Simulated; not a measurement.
# FeHgO3, HSE06: a self-consistent calculation at fixed positions

Program: an electronic-structure code (development build), plane waves with its own PAW datasets. The cell is a known structure type with other elements put in, at an estimated volume. It was generated, and needn't be a real material.

## Input

Lengths are in Å, energies in eV and positions fractional. Keys for the starting density, mixing and convergence are left out.

```yaml
crystal:
  lattice:
    - [3.81243676, 0.0, 0.0]
    - [0.0, 3.81243676, 0.0]
    - [0.0, 0.0, 3.81243676]
  atoms:
    - { symbol: Fe, position: [0.0, 0.0, 0.0], spin: 4.0 }
    - { symbol: Hg, position: [0.5, 0.5, 0.5], spin: 0.0 }
    - { symbol: O, position: [0.0, 0.5, 0.5], spin: 0.0 }
    - { symbol: O, position: [0.5, 0.0, 0.5], spin: 0.0 }
    - { symbol: O, position: [0.5, 0.5, 0.0], spin: 0.0 }
kpoints:
  mp_grid: { grid: [3, 3, 3], shift: [0, 0, 0] }
magnetization:
  spin_polarized: true
scf:
  occupations: { method: fermi_dirac }
hamiltonian:
  pseudopotentials: { kind: paw }
  xc: hse06
basis:
  ecutwfc: 420
```

## Result

The hybrid ran on the mesh above. Its free energy and density were then corrected to a 5×5×5 mesh, by adding the change that a PBE run showed between the two meshes.

- Free energy: -19986.2512 eV per cell, -3997.2502 eV per atom (its zero depends on the PAW datasets)
- Valence electrons: 54
- Spin: collinear
- Total spin moment of the cell: about 4.0 μB

Electrons near each atom are the smooth valence density's integral over a sphere (radii in Å: Fe 1.40, Hg 1.40, O 0.95). The spheres may overlap, only waves up to 11 Å⁻¹ are summed, and the values aren't ionic charges. The spin moments are the program's own, from other spheres that don't overlap.

| Atom | Electrons | Spin moment, μB |
|---|---|---|
| Fe 1 | 14.43 | 3.77 |
| Hg 2 | 20.21 | 0.00 |
| O 3 | 5.83 | 0.04 |
| O 4 | 5.83 | 0.04 |
| O 5 | 5.83 | 0.04 |

Long-wave Fourier components of the smooth valence density, as its integral over the cell times exp(-iG·r), in electrons:

| h k l | d, Å | Re | Im |
|---|---|---|---|
| 0 0 1 | 3.812 | -7.10 | 0.00 |
| 0 1 0 | 3.812 | -7.00 | 0.00 |
| 1 0 0 | 3.812 | -7.10 | 0.00 |
| 0 1 1 | 2.696 | 17.6 | 0.00 |
| 0 1 -1 | 2.696 | 17.6 | 0.00 |
| 1 0 1 | 2.696 | 17.5 | 0.00 |
| 1 0 -1 | 2.696 | 17.5 | 0.00 |
| 1 1 0 | 2.696 | 17.6 | 0.00 |
| 1 -1 0 | 2.696 | 17.6 | 0.00 |
| 1 1 1 | 2.201 | 10.5 | 0.00 |
| 1 1 -1 | 2.201 | 10.5 | 0.00 |
| 1 -1 1 | 2.201 | 10.5 | 0.00 |
| 1 -1 -1 | 2.201 | 10.5 | 0.00 |
| 0 0 2 | 1.906 | 23.8 | 0.00 |

This state isn't known to be the ground state. A hybrid can settle in a wrong state on a partly filled d or f shell, so these values are doubtful.
